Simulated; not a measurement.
# O6Na4K2B2, r2SCAN: a self-consistent calculation at fixed positions

Program: an electronic-structure code (development build), plane waves with its own PAW datasets. The cell is disordered. It was generated, and needn't be a real material.

## Input

Lengths are in Å, energies in eV and positions fractional. Keys for the starting density, mixing and convergence are left out.

```yaml
crystal:
  lattice:
    - [6.114362, -0.178059, 0.073064]
    - [-0.329665, 5.93382, 0.201443]
    - [0.361936, -0.394867, 5.908157]
  atoms:
    - { symbol: O, position: [0.127296, 0.688186, 0.255204] }
    - { symbol: O, position: [0.754838, 0.459112, 0.723648] }
    - { symbol: Na, position: [0.01678, 0.2265, 0.577167] }
    - { symbol: Na, position: [0.810746, 0.532265, 0.096664] }
    - { symbol: Na, position: [0.552841, 0.122561, 0.752778] }
    - { symbol: Na, position: [0.804521, 0.77834, 0.523256] }
    - { symbol: O, position: [0.310827, 0.429461, 0.373059] }
    - { symbol: O, position: [0.353555, 0.221268, 0.098819] }
    - { symbol: O, position: [0.47804, 0.449173, 0.948852] }
    - { symbol: O, position: [0.482912, 0.960145, 0.10368] }
    - { symbol: K, position: [0.954804, 0.046115, 0.076432] }
    - { symbol: K, position: [0.238747, 0.684453, 0.74427] }
    - { symbol: B, position: [0.237325, 0.956691, 0.372543] }
    - { symbol: B, position: [0.469382, 0.760677, 0.329612] }
kpoints:
  mp_grid: { grid: [3, 3, 3], shift: [0.0, 0.5, 0.5] }
magnetization:
  spin_polarized: false
scf:
  occupations: { method: fermi_dirac, width: 0.0124 }
  lower_state_search: "off"
hamiltonian:
  pseudopotentials: { kind: paw }
  xc: r2scan
basis:
  ecutwfc: 500
```

## Result

- Free energy: -12747.2952 eV per cell, -910.5211 eV per atom (its zero depends on the PAW datasets)
- Energy extrapolated to zero smearing: -12747.2942 eV per cell
- Valence electrons: 96
- k-points at the start of the run: 14
- Spin: not polarised

Electrons near each atom are the smooth valence density's integral over a sphere (radii in Å: O 0.95, Na 1.40, K 1.40, B 1.15). The spheres may overlap, only waves up to 11 Å⁻¹ are summed, and the values aren't ionic charges.

| Atom | Electrons |
|---|---|
| O 1 | 5.51 |
| O 2 | 5.51 |
| Na 3 | 8.46 |
| Na 4 | 8.40 |
| Na 5 | 8.42 |
| Na 6 | 8.45 |
| O 7 | 5.37 |
| O 8 | 5.36 |
| O 9 | 5.40 |
| O 10 | 5.51 |
| K 11 | 7.91 |
| K 12 | 7.92 |
| B 13 | 2.47 |
| B 14 | 2.38 |

Long-wave Fourier components of the smooth valence density, as its integral over the cell times exp(-iG·r), in electrons:

| h k l | d, Å | Re | Im |
|---|---|---|---|
| 1 0 0 | 6.080 | -1.12 | -0.87 |
| 0 1 0 | 5.923 | -4.89 | -0.76 |
| 0 0 1 | 5.913 | 4.21 | -0.36 |
| 1 -1 0 | 4.427 | 0.53 | -6.71 |
| 1 0 1 | 4.400 | -19.7 | -3.41 |
| 0 1 -1 | 4.249 | -6.53 | -3.91 |
| 0 1 1 | 4.123 | 6.98 | -7.21 |
| 1 0 -1 | 4.094 | -2.51 | 5.58 |
| 1 1 0 | 4.079 | -2.65 | 3.44 |
| 1 -1 1 | 3.678 | -3.93 | -20.4 |
| 1 -1 -1 | 3.423 | -3.49 | -3.98 |
| 1 1 1 | 3.402 | 4.55 | 5.63 |
| 1 1 -1 | 3.315 | 3.37 | -6.55 |
| 2 0 0 | 3.040 | 0.65 | 10.4 |

This state isn't known to be the ground state.
